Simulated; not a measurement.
# C4Ag4Cl4Cu2, LDA: a self-consistent calculation at fixed positions

Program: an electronic-structure code (development build), plane waves with its own PAW datasets. The cell is a stack of two films. It was generated, and needn't be a real material.

## Input

Lengths are in Å, energies in eV and positions fractional. Keys for the starting density, mixing and convergence are left out.

```yaml
crystal:
  lattice:
    - [6.283277, -0.073293, -0.057096]
    - [0.749702, -3.672823, -0.013948]
    - [-0.114487, 0.026148, 12.778441]
  atoms:
    - { symbol: C, position: [0.190847, 0.43844, 0.097578] }
    - { symbol: C, position: [0.098733, 0.931793, 0.357642] }
    - { symbol: C, position: [0.651895, 0.716455, 0.219103] }
    - { symbol: C, position: [0.546355, 0.236092, 0.485007] }
    - { symbol: Ag, position: [0.44261, 0.839563, 0.028305] }
    - { symbol: Ag, position: [0.375499, 0.335998, 0.297866] }
    - { symbol: Ag, position: [0.914611, 0.097592, 0.163036] }
    - { symbol: Ag, position: [0.818134, 0.629213, 0.425532] }
    - { symbol: Cl, position: [0.853975, 0.38328, 0.620484] }
    - { symbol: Cl, position: [0.982797, 0.741401, 0.827497] }
    - { symbol: Cl, position: [0.404721, 0.070385, 0.73613] }
    - { symbol: Cl, position: [0.548964, 0.40327, 0.946891] }
    - { symbol: Cu, position: [0.109622, 0.733482, 0.667999] }
    - { symbol: Cu, position: [0.256465, 0.066067, 0.881717] }
kpoints:
  mp_grid: { grid: [3, 5, 2], shift: [0.5, 0.0, 0.0] }
magnetization:
  spin_polarized: false
scf:
  occupations: { method: fermi_dirac }
  lower_state_search: "off"
hamiltonian:
  pseudopotentials: { kind: paw }
  xc: lda
basis:
  ecutwfc: 420
```

## Result

- Free energy: -48065.0346 eV per cell, -3433.2168 eV per atom (its zero depends on the PAW datasets)
- Energy extrapolated to zero smearing: -48064.8636 eV per cell
- Valence electrons: 158
- k-points at the start of the run: 16
- Spin: not polarised

Electrons near each atom are the smooth valence density's integral over a sphere (radii in Å: C 1.06, Ag 1.40, Cl 1.28, Cu 1.40). The spheres may overlap, only waves up to 11 Å⁻¹ are summed, and the values aren't ionic charges.

| Atom | Electrons |
|---|---|
| C 1 | 3.02 |
| C 2 | 2.99 |
| C 3 | 3.01 |
| C 4 | 2.91 |
| Ag 5 | 18.61 |
| Ag 6 | 17.76 |
| Ag 7 | 17.79 |
| Ag 8 | 17.79 |
| Cl 9 | 6.09 |
| Cl 10 | 6.19 |
| Cl 11 | 6.23 |
| Cl 12 | 6.66 |
| Cu 13 | 18.33 |
| Cu 14 | 18.76 |

Long-wave Fourier components of the smooth valence density, as its integral over the cell times exp(-iG·r), in electrons:

| h k l | d, Å | Re | Im |
|---|---|---|---|
| 0 0 1 | 12.777 | 12.0 | -6.10 |
| 0 0 2 | 6.388 | -7.22 | 5.90 |
| 1 0 0 | 6.141 | 4.32 | -20.2 |
| 1 0 -1 | 5.572 | -41.6 | -31.7 |
| 1 0 1 | 5.499 | 1.53 | -11.4 |
| 1 0 -2 | 4.465 | -26.5 | 33.6 |
| 1 0 2 | 4.390 | -7.63 | -4.56 |
| 0 0 3 | 4.259 | 13.3 | -1.75 |
| 0 1 0 | 3.664 | 11.4 | 8.43 |
| 1 0 -3 | 3.528 | -38.6 | -14.6 |
| 0 1 -1 | 3.525 | 47.4 | -15.5 |
| 0 1 1 | 3.518 | 12.4 | 1.92 |
| 1 1 0 | 3.487 | -4.63 | -4.21 |
| 1 0 3 | 3.472 | -2.10 | -29.6 |

This state isn't known to be the ground state.
